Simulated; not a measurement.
# Sc2Ca2Na2, r2SCAN: a self-consistent calculation at fixed positions

Program: an electronic-structure code (development build), plane waves with its own PAW datasets. The cell is a known structure type with other elements put in, at an estimated volume, with no exact symmetry. It was generated, and needn't be a real material.

## Input

Lengths are in Å, energies in eV and positions fractional. Keys for the starting density, mixing and convergence are left out.

```yaml
crystal:
  lattice:
    - [-0.02455144, 4.35340694, 0.06251682]
    - [4.28847255, -0.02455144, -0.00747306]
    - [2.14568926, 2.04958225, -8.27884106]
  atoms:
    - { symbol: Sc, position: [0.487068, 0.004506, 0.002639] }
    - { symbol: Sc, position: [0.990811, 0.448285, 0.011887] }
    - { symbol: Ca, position: [0.306368, 0.347162, 0.360627] }
    - { symbol: Ca, position: [0.668596, 0.63471, 0.65516] }
    - { symbol: Na, position: [0.120802, 0.15727, 0.74075] }
    - { symbol: Na, position: [0.893801, 0.876541, 0.260352] }
kpoints:
  mp_grid: { grid: [4, 4, 2], shift: [0.5, 0.0, 0.5] }
magnetization:
  spin_polarized: false
scf:
  occupations: { method: fermi_dirac }
  lower_state_search: "off"
hamiltonian:
  pseudopotentials: { kind: paw }
  xc: r2scan
basis:
  ecutwfc: 500
```

## Result

- Free energy: -10898.2805 eV per cell, -1816.3801 eV per atom (its zero depends on the PAW datasets)
- Energy extrapolated to zero smearing: -10898.1441 eV per cell
- Valence electrons: 60
- k-points at the start of the run: 16
- Spin: not polarised

Electrons near each atom are the smooth valence density's integral over a sphere (radii in Å: Sc 1.40, Ca 1.40, Na 1.40). The spheres may overlap, only waves up to 11 Å⁻¹ are summed, and the values aren't ionic charges.

| Atom | Electrons |
|---|---|
| Sc 1 | 9.49 |
| Sc 2 | 9.50 |
| Ca 3 | 8.40 |
| Ca 4 | 8.41 |
| Na 5 | 8.54 |
| Na 6 | 8.56 |

Long-wave Fourier components of the smooth valence density, as its integral over the cell times exp(-iG·r), in electrons:

| h k l | d, Å | Re | Im |
|---|---|---|---|
| 0 0 1 | 8.304 | 8.24 | -0.38 |
| 1 0 0 | 4.239 | 5.40 | -1.18 |
| 1 0 1 | 4.181 | 2.41 | -1.29 |
| 0 1 1 | 4.155 | 7.44 | -3.56 |
| 0 0 2 | 4.152 | -2.93 | -0.94 |
| 0 1 0 | 4.149 | 1.20 | -4.27 |
| 1 0 -1 | 3.469 | 2.21 | 2.17 |
| 0 1 2 | 3.395 | 1.40 | -0.97 |
| 0 1 -1 | 3.385 | 1.44 | -0.31 |
| 1 0 2 | 3.375 | 0.48 | -0.59 |
| 1 -1 0 | 3.072 | 11.7 | 1.97 |
| 1 1 1 | 3.037 | 11.9 | -3.18 |
| 1 -1 -1 | 2.902 | -18.6 | -0.11 |
| 1 1 0 | 2.869 | -16.4 | -3.11 |

This state isn't known to be the ground state.
